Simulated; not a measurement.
# Ca4Au4Pb2, PBE: a self-consistent calculation at fixed positions

Program: an electronic-structure code (development build), plane waves with its own PAW datasets. The cell matches entry 8100914 of the Crystallography Open Database, at 0.990 times its volume per atom.

## Input

Lengths are in Å, energies in eV and positions fractional. Keys for the starting density, mixing and convergence are left out.

```yaml
crystal:
  lattice:
    - [8.011287, 0.0, 0.0]
    - [0.0, 8.011287, 0.0]
    - [0.0, 0.0, 3.812687]
  atoms:
    - { symbol: Ca, position: [0.1733, 0.6733, 0.5] }
    - { symbol: Ca, position: [0.3267, 0.1733, 0.5] }
    - { symbol: Ca, position: [0.8267, 0.3267, 0.5] }
    - { symbol: Ca, position: [0.6733, 0.8267, 0.5] }
    - { symbol: Au, position: [0.62284, 0.12284, 0.0] }
    - { symbol: Au, position: [0.87716, 0.62284, 0.0] }
    - { symbol: Au, position: [0.37716, 0.87716, 0.0] }
    - { symbol: Au, position: [0.12284, 0.37716, 0.0] }
    - { symbol: Pb, position: [0.0, 0.0, 0.0] }
    - { symbol: Pb, position: [0.5, 0.5, 0.0] }
kpoints:
  mp_grid: { grid: [3, 3, 5], shift: [0.5, 0.5, 0.0] }
magnetization:
  spin_polarized: false
scf:
  occupations: { method: fermi_dirac }
  lower_state_search: "off"
hamiltonian:
  pseudopotentials: { kind: paw }
  xc: pbe
basis:
  ecutwfc: 420
```

## Result

- Free energy: -83684.3999 eV per cell, -8368.4400 eV per atom (its zero depends on the PAW datasets)
- Energy extrapolated to zero smearing: -83684.2887 eV per cell
- Valence electrons: 144
- k-points at the start of the run: 9
- Spin: not polarised

Electrons near each atom are the smooth valence density's integral over a sphere (radii in Å: Ca 1.40, Au 1.40, Pb 1.40). The spheres may overlap, only waves up to 11 Å⁻¹ are summed, and the values aren't ionic charges.

| Atom | Electrons |
|---|---|
| Ca 1 | 8.49 |
| Ca 2 | 8.49 |
| Ca 3 | 8.49 |
| Ca 4 | 8.49 |
| Au 5 | 17.89 |
| Au 6 | 17.89 |
| Au 7 | 17.89 |
| Au 8 | 17.89 |
| Pb 9 | 12.02 |
| Pb 10 | 12.02 |

Long-wave Fourier components of the smooth valence density, as its integral over the cell times exp(-iG·r), in electrons:

| h k l | d, Å | Re | Im |
|---|---|---|---|
| 1 1 0 | 5.665 | -17.9 | 0.00 |
| 1 -1 0 | 5.665 | -17.9 | 0.00 |
| 0 2 0 | 4.006 | 5.02 | 0.00 |
| 2 0 0 | 4.006 | 5.02 | 0.00 |
| 0 0 1 | 3.813 | 47.9 | 0.00 |
| 1 2 0 | 3.583 | 18.8 | 0.00 |
| 1 -2 0 | 3.583 | -18.8 | 0.00 |
| 2 1 0 | 3.583 | -18.8 | 0.00 |
| 2 -1 0 | 3.583 | 18.8 | 0.00 |
| 1 1 1 | 3.163 | -4.34 | 0.00 |
| 1 1 -1 | 3.163 | -4.34 | 0.00 |
| 1 -1 1 | 3.163 | -4.34 | 0.00 |
| 1 -1 -1 | 3.163 | -4.34 | 0.00 |
| 2 2 0 | 2.832 | 21.0 | 0.00 |

This state isn't known to be the ground state.
